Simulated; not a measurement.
# Sn2As2Na2, a composed functional: a self-consistent calculation at fixed positions

Program: an electronic-structure code (development build), plane waves with its own PAW datasets. The cell is strained, with displaced atoms. It was generated, and needn't be a real material.

## Input

Lengths are in Å, energies in eV and positions fractional. Keys for the starting density, mixing and convergence are left out.

```yaml
crystal:
  lattice:
    - [2.031904, 3.510805, 0.003763]
    - [-2.026846, 3.507884, -0.001993]
    - [0.016867, 0.002995, 11.83741]
  atoms:
    - { symbol: Sn, position: [0.979381, 0.021399, 0.377591] }
    - { symbol: Sn, position: [0.985554, 0.015942, 0.858639] }
    - { symbol: As, position: [0.324636, 0.383721, 0.484934] }
    - { symbol: As, position: [0.587736, 0.702629, 0.973273] }
    - { symbol: Na, position: [0.752128, 0.635996, 0.640926] }
    - { symbol: Na, position: [0.361004, 0.342534, 0.133416] }
kpoints:
  mp_grid: { grid: [5, 5, 2], shift: [0.5, 0.0, 0.0] }
magnetization:
  spin_polarized: false
scf:
  occupations: { method: fermi_dirac, width: 0.0222 }
  lower_state_search: "off"
hamiltonian:
  pseudopotentials: { kind: paw }
  xc:
    exchange: { pbe: { weight: 1.0, kappa: 0.893, mu: 0.1943 } }
    correlation: pbesol
basis:
  ecutwfc: 420
```

## Result

- Free energy: -24701.3971 eV per cell, -4116.8995 eV per atom (its zero depends on the PAW datasets)
- Energy extrapolated to zero smearing: -24701.3971 eV per cell
- Valence electrons: 76
- k-points at the start of the run: 26
- Spin: not polarised

Electrons near each atom are the smooth valence density's integral over a sphere (radii in Å: Sn 1.40, As 1.40, Na 1.40). The spheres may overlap, only waves up to 11 Å⁻¹ are summed, and the values aren't ionic charges.

| Atom | Electrons |
|---|---|
| Sn 1 | 12.27 |
| Sn 2 | 12.26 |
| As 3 | 14.15 |
| As 4 | 14.12 |
| Na 5 | 8.26 |
| Na 6 | 8.21 |

Long-wave Fourier components of the smooth valence density, as the integral over the cell of the density times exp(-iG·r), in electrons:

| h k l | d, Å | Re | Im |
|---|---|---|---|
| 0 0 1 | 11.837 | -1.01 | 2.41 |
| 0 0 2 | 5.919 | 21.3 | 14.5 |
| 0 0 3 | 3.946 | -2.51 | -1.26 |
| 1 0 0 | 3.516 | -0.54 | -0.40 |
| 0 1 0 | 3.511 | -1.65 | 0.43 |
| 1 1 0 | 3.509 | 5.48 | 2.05 |
| 1 0 1 | 3.373 | -19.1 | 10.1 |
| 0 1 -1 | 3.368 | 15.4 | 10.4 |
| 1 0 -1 | 3.368 | 2.94 | 4.01 |
| 1 1 1 | 3.365 | 12.5 | -15.6 |
| 0 1 1 | 3.364 | -6.37 | 10.9 |
| 1 1 -1 | 3.364 | -9.77 | -11.5 |
| 1 0 2 | 3.026 | -14.2 | 11.8 |
| 0 1 -2 | 3.023 | -9.92 | -19.4 |

This state isn't known to be the ground state.
